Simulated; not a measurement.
# Y2F2O2, a composed functional: a self-consistent calculation at fixed positions

Program: an electronic-structure code (development build), plane waves with its own PAW datasets. The cell matches entry 2106385 of the Crystallography Open Database, at 1.013 times its volume per atom.

## Input

Lengths are in Å, energies in eV and positions fractional. Keys for the starting density, mixing and convergence are left out.

```yaml
crystal:
  lattice:
    - [3.813009, 0.0, 0.0]
    - [-1.906504, 3.302164, 0.0]
    - [-1.906504, 1.100721, 6.323218]
  atoms:
    - { symbol: "Y", position: [0.2412, 0.7588, 0.7236] }
    - { symbol: "Y", position: [0.7588, 0.2412, 0.2764] }
    - { symbol: F, position: [0.372, 0.628, 0.116] }
    - { symbol: F, position: [0.628, 0.372, 0.884] }
    - { symbol: O, position: [0.117, 0.883, 0.351] }
    - { symbol: O, position: [0.883, 0.117, 0.649] }
kpoints:
  mp_grid: { grid: [6, 6, 3], shift: [0.0, 0.0, 0.0] }
magnetization:
  spin_polarized: false
scf:
  occupations: { method: fermi_dirac }
  lower_state_search: "off"
hamiltonian:
  pseudopotentials: { kind: paw }
  xc: { exchange: r2scan, correlation: pbe }
basis:
  ecutwfc: 500
```

## Result

- Free energy: -10489.6181 eV per cell, -1748.2697 eV per atom (its zero depends on the PAW datasets)
- Energy extrapolated to zero smearing: -10489.6181 eV per cell
- Valence electrons: 48
- k-points at the start of the run: 34
- Spin: not polarised

Electrons near each atom are the smooth valence density's integral over a sphere (radii in Å: Y 1.40, F 0.96, O 0.95). The spheres may overlap, only waves up to 11 Å⁻¹ are summed, and the values aren't ionic charges.

| Atom | Electrons |
|---|---|
| Y 1 | 8.90 |
| Y 2 | 8.90 |
| F 3 | 6.80 |
| F 4 | 6.80 |
| O 5 | 5.80 |
| O 6 | 5.80 |

Long-wave Fourier components of the smooth valence density, as its integral over the cell times exp(-iG·r), in electrons:

| h k l | d, Å | Re | Im |
|---|---|---|---|
| 0 0 1 | 6.323 | 0.20 | 0.00 |
| 1 0 0 | 3.253 | -0.09 | 0.00 |
| 1 -1 -1 | 3.253 | -0.09 | 0.00 |
| 0 1 0 | 3.253 | -0.09 | 0.00 |
| 0 0 2 | 3.162 | -12.1 | 0.00 |
| 1 0 -1 | 3.119 | -10.4 | 0.00 |
| 1 -1 0 | 3.119 | -10.4 | 0.00 |
| 0 1 1 | 3.119 | -10.4 | 0.00 |
| 1 0 1 | 2.710 | -9.82 | 0.00 |
| 1 -1 -2 | 2.710 | -9.82 | 0.00 |
| 0 1 -1 | 2.710 | -9.82 | 0.00 |
| 1 0 -2 | 2.491 | 1.73 | 0.00 |
| 1 -1 1 | 2.491 | 1.73 | 0.00 |
| 0 1 2 | 2.491 | 1.73 | 0.00 |

This state isn't known to be the ground state.
